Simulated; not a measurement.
# F4Li2Co2, r2SCAN: a self-consistent calculation at fixed positions

Program: an electronic-structure code (development build), plane waves with its own PAW datasets. The cell is a known structure type with other elements put in, at an estimated volume. It was generated, and needn't be a real material.

## Input

Lengths are in Å, energies in eV and positions fractional. Keys for the starting density, mixing and convergence are left out.

```yaml
crystal:
  lattice:
    - [2.99295839, -1.7279818, 4.96285334]
    - [-1.4964792, 2.59197869, 0.0]
    - [2.99295839, 1.7279818, -4.96285334]
  atoms:
    - { symbol: F, position: [0.4832, 0.4832, 0.7584] }
    - { symbol: F, position: [0.9832, 0.4832, 0.2584] }
    - { symbol: F, position: [0.0168, 0.5168, 0.7416] }
    - { symbol: F, position: [0.5168, 0.5168, 0.2416] }
    - { symbol: Li, position: [0.0, 0.0, 0.0] }
    - { symbol: Li, position: [0.5, 0.0, 0.5] }
    - { symbol: Co, position: [0.0, 0.0, 0.5] }
    - { symbol: Co, position: [0.5, 0.0, 0.0] }
kpoints:
  mp_grid: { grid: [4, 7, 4], shift: [0.5, 0.5, 0.0] }
magnetization:
  spin_polarized: true
scf:
  occupations: { method: fermi_dirac, width: 0.0197 }
hamiltonian:
  pseudopotentials: { kind: paw }
  xc: r2scan
basis:
  ecutwfc: 500
```

## Result

- Free energy: -13915.1492 eV per cell, -1739.3937 eV per atom (its zero depends on the PAW datasets)
- Energy extrapolated to zero smearing: -13915.1459 eV per cell
- Valence electrons: 68
- k-points at the start of the run: 56
- Spin: collinear
- Total spin moment of the cell: about 4.2 μB

Electrons near each atom are the smooth valence density's integral over a sphere (radii in Å: F 0.96, Li 1.40, Co 1.39). The spheres may overlap, only waves up to 11 Å⁻¹ are summed, and the values aren't ionic charges. The spin moments are the program's own, from other spheres that don't overlap.

| Atom | Electrons | Spin moment, μB |
|---|---|---|
| F 1 | 6.79 | 0.05 |
| F 2 | 6.79 | 0.05 |
| F 3 | 6.79 | 0.05 |
| F 4 | 6.79 | 0.05 |
| Li 5 | 2.77 | 0.01 |
| Li 6 | 2.77 | 0.01 |
| Co 7 | 16.81 | 1.86 |
| Co 8 | 16.81 | 1.86 |

Long-wave Fourier components of the smooth valence density, as its integral over the cell times exp(-iG·r), in electrons:

| h k l | d, Å | Re | Im |
|---|---|---|---|
| 1 0 -1 | 4.963 | -29.5 | 0.00 |
| 1 0 1 | 2.554 | -18.9 | 0.00 |
| 1 -1 1 | 2.554 | -18.9 | 0.00 |
| 1 -1 -1 | 2.554 | -18.9 | 0.00 |
| 2 0 -2 | 2.481 | 7.55 | 0.00 |
| 0 1 0 | 2.448 | 6.87 | 0.00 |
| 2 -1 0 | 2.448 | 6.87 | 0.00 |
| 0 0 2 | 2.448 | 6.87 | 0.00 |
| 2 0 0 | 2.127 | 40.3 | 0.00 |
| 0 1 -2 | 2.127 | 40.3 | 0.00 |
| 2 -1 -2 | 2.127 | 40.3 | 0.00 |
| 1 1 -1 | 1.955 | -12.3 | 0.00 |
| 3 -1 -1 | 1.955 | -12.3 | 0.00 |
| 1 0 -3 | 1.955 | -12.3 | 0.00 |

This state isn't known to be the ground state.
